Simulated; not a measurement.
# CaO, a composed functional: a self-consistent calculation at fixed positions

Program: an electronic-structure code (development build), plane waves with its own PAW datasets. The cell matches entry 9006724 of the Crystallography Open Database, at 1.027 times its volume per atom.

## Input

Lengths are in Å, energies in eV and positions fractional. Keys for the starting density, mixing and convergence are left out.

```yaml
crystal:
  lattice:
    - [0.0, 2.48162248, 2.48162248]
    - [2.48162248, 0.0, 2.48162248]
    - [2.48162248, 2.48162248, 0.0]
  atoms:
    - { symbol: Ca, position: [0.0, 0.0, 0.0] }
    - { symbol: O, position: [0.5, 0.5, 0.5] }
kpoints:
  mp_grid: { grid: [6, 6, 6], shift: [0.0, 0.0, 0.0] }
magnetization:
  spin_polarized: false
scf:
  occupations: { method: fermi_dirac, width: 0.0992 }
  lower_state_search: "off"
hamiltonian:
  pseudopotentials: { kind: paw }
  xc: { exchange: pbe, correlation: pbe }
basis:
  ecutwfc: 420
```

## Result

- Free energy: -2387.6654 eV per cell, -1193.8327 eV per atom (its zero depends on the PAW datasets)
- Energy extrapolated to zero smearing: -2387.6654 eV per cell
- Valence electrons: 16
- k-points at the start of the run: 16
- Spin: not polarised

Electrons near each atom are the smooth valence density's integral over a sphere (radii in Å: Ca 1.40, O 0.95). The spheres may overlap, only waves up to 11 Å⁻¹ are summed, and the values aren't ionic charges.

| Atom | Electrons |
|---|---|
| Ca 1 | 8.53 |
| O 2 | 5.62 |

Long-wave Fourier components of the smooth valence density, as its integral over the cell times exp(-iG·r), in electrons:

| h k l | d, Å | Re | Im |
|---|---|---|---|
| 0 0 1 | 2.865 | 1.00 | 0.00 |
| 0 1 0 | 2.865 | 1.00 | 0.00 |
| 1 0 0 | 2.865 | 1.00 | 0.00 |
| 1 1 1 | 2.865 | 1.00 | 0.00 |
| 0 1 1 | 2.482 | 8.68 | 0.00 |
| 1 0 1 | 2.482 | 8.68 | 0.00 |
| 1 1 0 | 2.482 | 8.68 | 0.00 |
| 1 2 1 | 1.755 | 5.24 | 0.00 |
| 2 1 1 | 1.755 | 5.24 | 0.00 |
| 0 1 -1 | 1.755 | 5.24 | 0.00 |
| 1 0 -1 | 1.755 | 5.24 | 0.00 |
| 1 1 2 | 1.755 | 5.24 | 0.00 |
| 1 -1 0 | 1.755 | 5.24 | 0.00 |
| 0 1 2 | 1.496 | 0.28 | 0.00 |

This state isn't known to be the ground state.
